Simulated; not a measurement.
# K2P2Li2, PBE0: a self-consistent calculation at fixed positions

Program: an electronic-structure code (development build), plane waves with its own PAW datasets. The cell is a known structure type with other elements put in, then strained and with its atoms displaced. It was generated, and needn't be a real material.

## Input

Lengths are in Å, energies in eV and positions fractional. Keys for the starting density, mixing and convergence are left out.

```yaml
crystal:
  lattice:
    - [4.845256, -0.005665, 0.002243]
    - [-0.005665, 4.855714, 0.003939]
    - [0.003232, 0.005678, 6.994252]
  atoms:
    - { symbol: K, position: [0.00991, 0.990509, 0.019501] }
    - { symbol: K, position: [0.522291, 0.501866, 0.993371] }
    - { symbol: P, position: [0.993175, 0.495143, 0.747427] }
    - { symbol: P, position: [0.521601, 0.017252, 0.232756] }
    - { symbol: Li, position: [0.972847, 0.996503, 0.46498] }
    - { symbol: Li, position: [0.521812, 0.502671, 0.528513] }
kpoints:
  mp_grid: { grid: [2, 2, 2], shift: [0, 0, 0] }
magnetization:
  spin_polarized: false
scf:
  occupations: { method: gaussian, width: 0.2083 }
hamiltonian:
  pseudopotentials: { kind: paw }
  xc: pbe0
total_charge: -1
basis:
  ecutwfc: 420
```

## Result

The hybrid ran on the mesh above. Its free energy and density were then corrected to a 4×4×3 mesh, by adding the change that a PBE run showed between the two meshes.

- Free energy: -4996.5423 eV per cell, -832.7571 eV per atom (its zero depends on the PAW datasets)
- Valence electrons: 35
- k-points at the start of the run: 8
- Spin: not polarised

Electrons near each atom are the smooth valence density's integral over a sphere (radii in Å: K 1.40, P 1.39, Li 1.40). The spheres may overlap, only waves up to 11 Å⁻¹ are summed, and the values aren't ionic charges.

| Atom | Electrons |
|---|---|
| K 1 | 8.01 |
| K 2 | 8.00 |
| P 3 | 4.34 |
| P 4 | 4.41 |
| Li 5 | 2.43 |
| Li 6 | 2.43 |

Long-wave Fourier components of the smooth valence density, as its integral over the cell times exp(-iG·r), in electrons:

| h k l | d, Å | Re | Im |
|---|---|---|---|
| 0 0 1 | 6.994 | 10.8 | -0.72 |
| 0 1 0 | 4.856 | -0.01 | 0.05 |
| 1 0 0 | 4.845 | 0.03 | 1.91 |
| 0 1 1 | 3.992 | 0.16 | -7.65 |
| 0 1 -1 | 3.986 | 0.56 | 8.30 |
| 1 0 1 | 3.985 | -0.12 | 3.98 |
| 1 0 -1 | 3.981 | -0.56 | -4.21 |
| 0 0 2 | 3.497 | 10.0 | -1.35 |
| 1 -1 0 | 3.434 | 10.2 | -1.31 |
| 1 1 0 | 3.426 | 10.3 | -0.39 |
| 1 -1 -1 | 3.083 | 6.30 | -0.83 |
| 1 -1 1 | 3.082 | 6.61 | -1.81 |
| 1 1 1 | 3.079 | 7.26 | -1.34 |
| 1 1 -1 | 3.074 | 5.72 | -0.28 |

This state isn't known to be the ground state.
